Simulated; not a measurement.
# K2OsCl6, r2SCAN: a self-consistent calculation at fixed positions

Program: an electronic-structure code (development build), plane waves with its own PAW datasets. The cell is a slab in vacuum. It was generated, and needn't be a real material.

## Input

Lengths are in Å, energies in eV and positions fractional. Keys for the starting density, mixing and convergence are left out.

```yaml
crystal:
  lattice:
    - [6.785378, 0.0, 0.0]
    - [3.631997, -6.117477, 0.0]
    - [0.0, 0.0, 14.740006]
  atoms:
    - { symbol: K, position: [0.49346, 0.48503, 0.287267], spin: 0.0 }
    - { symbol: K, position: [0.820303, 0.82033, 0.09745], spin: 0.0 }
    - { symbol: Os, position: [0.171457, 0.161389, 0.19353], spin: 2.0 }
    - { symbol: Cl, position: [0.990297, 0.485001, 0.285097], spin: 0.0 }
    - { symbol: Cl, position: [0.330679, 0.313193, 0.103024], spin: 0.0 }
    - { symbol: Cl, position: [0.32482, 0.82422, 0.098232], spin: 0.0 }
    - { symbol: Cl, position: [0.992745, 0.00202, 0.29066], spin: 0.0 }
    - { symbol: Cl, position: [0.482547, 0.986999, 0.281796], spin: 0.0 }
    - { symbol: Cl, position: [0.844703, 0.327986, 0.099606], spin: 0.0 }
kpoints:
  mp_grid: { grid: [3, 3, 1], shift: [0.0, 0.5, 0.0] }
magnetization:
  spin_polarized: true
scf:
  occupations: { method: fermi_dirac }
hamiltonian:
  pseudopotentials: { kind: paw }
  xc: r2scan
basis:
  ecutwfc: 500
```

## Result

- Free energy: -20995.6953 eV per cell, -2332.8550 eV per atom (its zero depends on the PAW datasets)
- Energy extrapolated to zero smearing: -20995.6691 eV per cell
- Valence electrons: 76
- k-points at the start of the run: 5
- Spin: collinear
- Total spin moment of the cell: about 2.0 μB

Electrons near each atom are the smooth valence density's integral over a sphere (radii in Å: K 1.40, Os 1.40, Cl 1.28). The spheres may overlap, only waves up to 11 Å⁻¹ are summed, and the values aren't ionic charges. The spin moments are the program's own, from other spheres that don't overlap.

| Atom | Electrons | Spin moment, μB |
|---|---|---|
| K 1 | 7.78 | 0.00 |
| K 2 | 7.78 | 0.00 |
| Os 3 | 14.72 | 1.15 |
| Cl 4 | 6.23 | 0.03 |
| Cl 5 | 6.28 | 0.04 |
| Cl 6 | 6.20 | 0.01 |
| Cl 7 | 6.21 | 0.02 |
| Cl 8 | 6.31 | 0.11 |
| Cl 9 | 6.25 | 0.07 |

Long-wave Fourier components of the smooth valence density, as the integral over the cell of the density times exp(-iG·r), in electrons:

| h k l | d, Å | Re | Im |
|---|---|---|---|
| 0 0 1 | 14.740 | 22.5 | -60.0 |
| 0 0 2 | 7.370 | -26.4 | -23.0 |
| 0 1 0 | 6.117 | 6.57 | -11.2 |
| 1 1 0 | 6.031 | -7.16 | -12.4 |
| 1 0 0 | 5.835 | 5.97 | -11.1 |
| 0 1 1 | 5.650 | -7.42 | -8.10 |
| 0 1 -1 | 5.650 | 14.1 | 3.00 |
| 1 1 1 | 5.582 | -15.8 | 2.25 |
| 1 1 -1 | 5.582 | 6.70 | -9.56 |
| 1 0 1 | 5.425 | -7.69 | -8.02 |
| 1 0 -1 | 5.425 | 13.4 | 1.90 |
| 0 0 3 | 4.913 | -3.28 | 1.90 |
| 0 1 2 | 4.707 | -8.42 | 3.92 |
| 0 1 -2 | 4.707 | 2.10 | 14.7 |

This state isn't known to be the ground state.
